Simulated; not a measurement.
# Ga4O8CaBa, a composed functional: a self-consistent calculation at fixed positions

Program: an electronic-structure code (development build), plane waves with its own PAW datasets. The cell is a crystal's, with a point defect. It was generated, and needn't be a real material. It carries a charge of -2 e.

## Input

Lengths are in Å, energies in eV and positions fractional. Keys for the starting density, mixing and convergence are left out.

```yaml
crystal:
  lattice:
    - [-0.025666, -0.010252, 5.136315]
    - [4.088946, -4.600043, 2.556782]
    - [4.13233, 4.615924, -2.597826]
  atoms:
    - { symbol: Ga, position: [0.641149, 0.116228, 0.443511] }
    - { symbol: O, position: [0.307348, 0.873326, 0.545626] }
    - { symbol: Ga, position: [0.651543, 0.540108, 0.875355] }
    - { symbol: Ga, position: [0.326995, 0.434772, 0.118436] }
    - { symbol: Ca, position: [0.944557, 0.488004, 0.499164] }
    - { symbol: Ba, position: [0.011004, 0.977815, 0.015058] }
    - { symbol: Ga, position: [0.285795, 0.123966, 0.465995] }
    - { symbol: O, position: [0.940073, 0.842709, 0.529783] }
    - { symbol: O, position: [0.271434, 0.543562, 0.872831] }
    - { symbol: O, position: [0.932408, 0.471928, 0.123739] }
    - { symbol: O, position: [0.402413, 0.684172, 0.316468] }
    - { symbol: O, position: [0.740592, 0.326292, 0.665459] }
    - { symbol: O, position: [0.590865, 0.184509, 0.204494] }
    - { symbol: O, position: [0.535862, 0.813896, 0.790832] }
kpoints:
  mp_grid: { grid: [4, 3, 3], shift: [0.0, 0.0, 0.5] }
magnetization:
  spin_polarized: false
scf:
  occupations: { method: fermi_dirac }
  lower_state_search: "off"
hamiltonian:
  pseudopotentials: { kind: paw }
  xc: { exchange: { rpw86: 0.77, b88: 0.23 }, correlation: lda }
total_charge: -2
basis:
  ecutwfc: 420
```

## Result

- Free energy: -27903.9714 eV per cell, -1993.1408 eV per atom (its zero depends on the PAW datasets)
- Energy extrapolated to zero smearing: -27903.9095 eV per cell
- Valence electrons: 122
- k-points at the start of the run: 19
- Spin: not polarised

Electrons near each atom are the smooth valence density's integral over a sphere (radii in Å: Ga 1.40, O 0.95, Ca 1.40, Ba 1.40). The spheres may overlap, only waves up to 11 Å⁻¹ are summed, and the values aren't ionic charges.

| Atom | Electrons |
|---|---|
| Ga 1 | 14.22 |
| O 2 | 5.59 |
| Ga 3 | 13.65 |
| Ga 4 | 13.42 |
| Ca 5 | 8.76 |
| Ba 6 | 7.51 |
| Ga 7 | 13.44 |
| O 8 | 5.66 |
| O 9 | 5.80 |
| O 10 | 5.83 |
| O 11 | 5.68 |
| O 12 | 5.86 |
| O 13 | 5.98 |
| O 14 | 5.70 |

Long-wave Fourier components of the smooth valence density, as the integral over the cell of the density times exp(-iG·r), in electrons:

| h k l | d, Å | Re | Im |
|---|---|---|---|
| 0 0 1 | 6.143 | -11.9 | -4.52 |
| 0 1 0 | 6.120 | -10.2 | -7.70 |
| 0 1 -1 | 4.603 | -13.7 | 11.2 |
| 1 1 -1 | 4.493 | -5.22 | -1.93 |
| 1 0 0 | 4.478 | -14.6 | -0.59 |
| 1 0 -1 | 4.375 | 9.98 | -1.66 |
| 1 1 0 | 4.337 | 3.09 | 1.31 |
| 0 1 1 | 4.111 | -39.5 | 2.71 |
| 1 1 -2 | 3.180 | -20.5 | 3.15 |
| 1 -1 0 | 3.163 | -6.96 | -5.93 |
| 1 2 -1 | 3.158 | -0.93 | -0.26 |
| 1 0 1 | 3.154 | -12.0 | 0.29 |
| 0 0 2 | 3.072 | 20.1 | 4.36 |
| 0 2 0 | 3.060 | 18.5 | -6.21 |

This state isn't known to be the ground state.
